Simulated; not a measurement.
# Cu5Dy, PBE: a self-consistent calculation at fixed positions

Program: an electronic-structure code (development build), plane waves with its own PAW datasets. The cell is a slab in vacuum. It was generated, and needn't be a real material.

## Input

Lengths are in Å, energies in eV and positions fractional. Keys for the starting density, mixing and convergence are left out.

```yaml
crystal:
  lattice:
    - [4.905866, 0.0, 0.0]
    - [2.565469, -4.275535, 0.0]
    - [0.0, 0.0, 19.90589303]
  atoms:
    - { symbol: Cu, position: [0.161421, 0.760668, 0.43912746], spin: 1.0 }
    - { symbol: Cu, position: [0.694939, 0.200831, 0.42700923], spin: 1.0 }
    - { symbol: Cu, position: [0.66938, 0.668807, 0.43840278], spin: 1.0 }
    - { symbol: Cu, position: [0.813839, 0.863212, 0.53373796], spin: 1.0 }
    - { symbol: Dy, position: [0.198793, 0.199569, 0.51557729], spin: 5.0 }
    - { symbol: Cu, position: [0.549361, 0.524809, 0.57299077], spin: 1.0 }
kpoints:
  mp_grid: { grid: [4, 4, 1], shift: [0.0, 0.0, 0.0] }
magnetization:
  spin_polarized: true
scf:
  occupations: { method: fermi_dirac }
hamiltonian:
  pseudopotentials: { kind: paw }
  xc: pbe
efield:
  axis: 3
  dipole_correction: true
basis:
  ecutwfc: 420
```

## Result

- Free energy: -43728.0264 eV per cell, -7288.0044 eV per atom (its zero depends on the PAW datasets)
- Energy extrapolated to zero smearing: -43727.9138 eV per cell
- Valence electrons: 115
- k-points at the start of the run: 10
- Spin: collinear
- Total spin moment of the cell: about 4.8 μB

Electrons near each atom are the smooth valence density's integral over a sphere (radii in Å: Cu 1.40, Dy 1.40). The spheres may overlap, only waves up to 11 Å⁻¹ are summed, and the values aren't ionic charges. The spin moments are the program's own, from other spheres that don't overlap.

| Atom | Electrons | Spin moment, μB |
|---|---|---|
| Cu 1 | 18.67 | 0.00 |
| Cu 2 | 18.59 | 0.00 |
| Cu 3 | 18.64 | 0.00 |
| Cu 4 | 18.58 | 0.01 |
| Dy 5 | 17.86 | 4.60 |
| Cu 6 | 18.20 | 0.00 |

Long-wave Fourier components of the smooth valence density, as its integral over the cell times exp(-iG·r), in electrons:

| h k l | d, Å | Re | Im |
|---|---|---|---|
| 0 0 1 | 19.906 | -107 | -8.27 |
| 0 0 2 | 9.953 | 84.3 | 14.4 |
| 0 0 3 | 6.635 | -52.7 | -16.9 |
| 0 0 4 | 4.976 | 18.8 | 15.1 |
| 1 1 0 | 4.303 | 14.1 | 1.96 |
| 0 1 0 | 4.276 | -2.65 | 15.6 |
| 1 0 0 | 4.207 | -9.27 | 21.6 |
| 1 1 1 | 4.206 | -7.98 | -6.03 |
| 1 1 -1 | 4.206 | -14.0 | 2.23 |
| 0 1 1 | 4.180 | 3.47 | -18.5 |
| 0 1 -1 | 4.180 | -0.96 | -10.5 |
| 1 0 1 | 4.116 | 10.2 | -22.0 |
| 1 0 -1 | 4.116 | 4.31 | -16.2 |
| 0 0 5 | 3.981 | 11.2 | -9.26 |

This state isn't known to be the ground state. An open f shell has many self-consistent states, and a run often ends in a higher one.
